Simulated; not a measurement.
# Cl4Bi2IEr, r2SCAN: a self-consistent calculation at fixed positions

Program: an electronic-structure code (development build), plane waves with its own PAW datasets. The cell is a known structure type with other elements put in, at an estimated volume. It was generated, and needn't be a real material.

## Input

Lengths are in Å, energies in eV and positions fractional. Keys for the starting density, mixing and convergence are left out.

```yaml
crystal:
  lattice:
    - [4.351748, 0.0, 0.0]
    - [0.0, 4.351748, 0.0]
    - [0.0, 0.0, 10.689172]
  atoms:
    - { symbol: Cl, position: [0.0, 0.5, 0.1395] }
    - { symbol: Cl, position: [0.5, 0.0, 0.1395] }
    - { symbol: Cl, position: [0.0, 0.5, 0.8605] }
    - { symbol: Cl, position: [0.5, 0.0, 0.8605] }
    - { symbol: Bi, position: [0.5, 0.5, 0.258] }
    - { symbol: Bi, position: [0.5, 0.5, 0.742] }
    - { symbol: I, position: [0.0, 0.0, 0.5] }
    - { symbol: Er, position: [0.0, 0.0, 0.0] }
kpoints:
  mp_grid: { grid: [4, 4, 2], shift: [0.5, 0.5, 0.5] }
magnetization:
  spin_polarized: false
scf:
  occupations: { method: fermi_dirac }
  lower_state_search: standard
hamiltonian:
  pseudopotentials: { kind: paw }
  xc: r2scan
basis:
  ecutwfc: 500
```

## Result

- Free energy: -48783.5838 eV per cell, -6097.9480 eV per atom (its zero depends on the PAW datasets)
- Energy extrapolated to zero smearing: -48783.3378 eV per cell
- Valence electrons: 97
- k-points at the start of the run: 16 (the crystal's symmetry wasn't imposed)
- Spin: not polarised

Electrons near each atom are the smooth valence density's integral over a sphere (radii in Å: Cl 1.28, Bi 1.40, I 1.40, Er 1.40). The spheres may overlap, only waves up to 11 Å⁻¹ are summed, and the values aren't ionic charges.

| Atom | Electrons |
|---|---|
| Cl 1 | 6.49 |
| Cl 2 | 6.49 |
| Cl 3 | 6.49 |
| Cl 4 | 6.49 |
| Bi 5 | 12.89 |
| Bi 6 | 12.89 |
| I 7 | 15.03 |
| Er 8 | 20.31 |

Long-wave Fourier components of the smooth valence density, as its integral over the cell times exp(-iG·r), in electrons:

| h k l | d, Å | Re | Im |
|---|---|---|---|
| 0 0 1 | 10.689 | 20.2 | 0.00 |
| 0 0 2 | 5.345 | 5.76 | 0.00 |
| 0 1 0 | 4.352 | 9.32 | 0.00 |
| 1 0 0 | 4.352 | 9.30 | 0.00 |
| 0 1 1 | 4.030 | 5.54 | 0.00 |
| 0 1 -1 | 4.030 | 5.54 | 0.00 |
| 1 0 1 | 4.030 | 5.54 | 0.00 |
| 1 0 -1 | 4.030 | 5.54 | 0.00 |
| 0 0 3 | 3.563 | -7.56 | 0.00 |
| 0 1 2 | 3.375 | 44.3 | 0.00 |
| 0 1 -2 | 3.375 | 44.3 | 0.00 |
| 1 0 2 | 3.375 | 44.3 | 0.00 |
| 1 0 -2 | 3.375 | 44.3 | 0.00 |
| 1 1 0 | 3.077 | 26.9 | 0.00 |

This state isn't known to be the ground state.
